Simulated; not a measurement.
# ScN, HSE06: a self-consistent calculation at fixed positions

Program: an electronic-structure code (development build), plane waves with its own PAW datasets. The cell is a known structure type with other elements put in, at an estimated volume. It was generated, and needn't be a real material.

## Input

Lengths are in Å, energies in eV and positions fractional. Keys for the starting density, mixing and convergence are left out.

```yaml
crystal:
  lattice:
    - [0.0, 2.290031, 2.290031]
    - [2.290031, 0.0, 2.290031]
    - [2.290031, 2.290031, 0.0]
  atoms:
    - { symbol: Sc, position: [0.0, 0.0, 0.0] }
    - { symbol: "N", position: [0.5, 0.5, 0.5] }
kpoints:
  mp_grid: { grid: [4, 4, 4], shift: [0, 0, 0] }
magnetization:
  spin_polarized: false
scf:
  occupations: { method: methfessel_paxton, width: 0.2042 }
hamiltonian:
  pseudopotentials: { kind: paw }
  xc: hse06
basis:
  ecutwfc: 420
```

## Result

The hybrid ran on the mesh above. Its free energy and density were then corrected to a 7×7×7 mesh, by adding the change that a PBE run showed between the two meshes.

- Free energy: -2523.8991 eV per cell, -1261.9496 eV per atom (its zero depends on the PAW datasets)
- Valence electrons: 16
- k-points at the start of the run: 8
- Spin: not polarised

Electrons near each atom are the smooth valence density's integral over a sphere (radii in Å: Sc 1.40, N 1.02). The spheres may overlap, only waves up to 11 Å⁻¹ are summed, and the values aren't ionic charges.

| Atom | Electrons |
|---|---|
| Sc 1 | 9.75 |
| N 2 | 4.92 |

Long-wave Fourier components of the smooth valence density, as its integral over the cell times exp(-iG·r), in electrons:

| h k l | d, Å | Re | Im |
|---|---|---|---|
| 0 0 1 | 2.644 | 2.46 | 0.00 |
| 0 1 0 | 2.644 | 2.46 | 0.00 |
| 1 0 0 | 2.644 | 2.46 | 0.00 |
| 1 1 1 | 2.644 | 2.46 | 0.00 |
| 0 1 1 | 2.290 | 7.43 | 0.00 |
| 1 0 1 | 2.290 | 7.43 | 0.00 |
| 1 1 0 | 2.290 | 7.43 | 0.00 |
| 1 2 1 | 1.619 | 4.03 | 0.00 |
| 2 1 1 | 1.619 | 4.03 | 0.00 |
| 0 1 -1 | 1.619 | 4.03 | 0.00 |
| 1 0 -1 | 1.619 | 4.03 | 0.00 |
| 1 1 2 | 1.619 | 4.03 | 0.00 |
| 1 -1 0 | 1.619 | 4.03 | 0.00 |
| 0 1 2 | 1.381 | 1.20 | 0.00 |

This state isn't known to be the ground state.
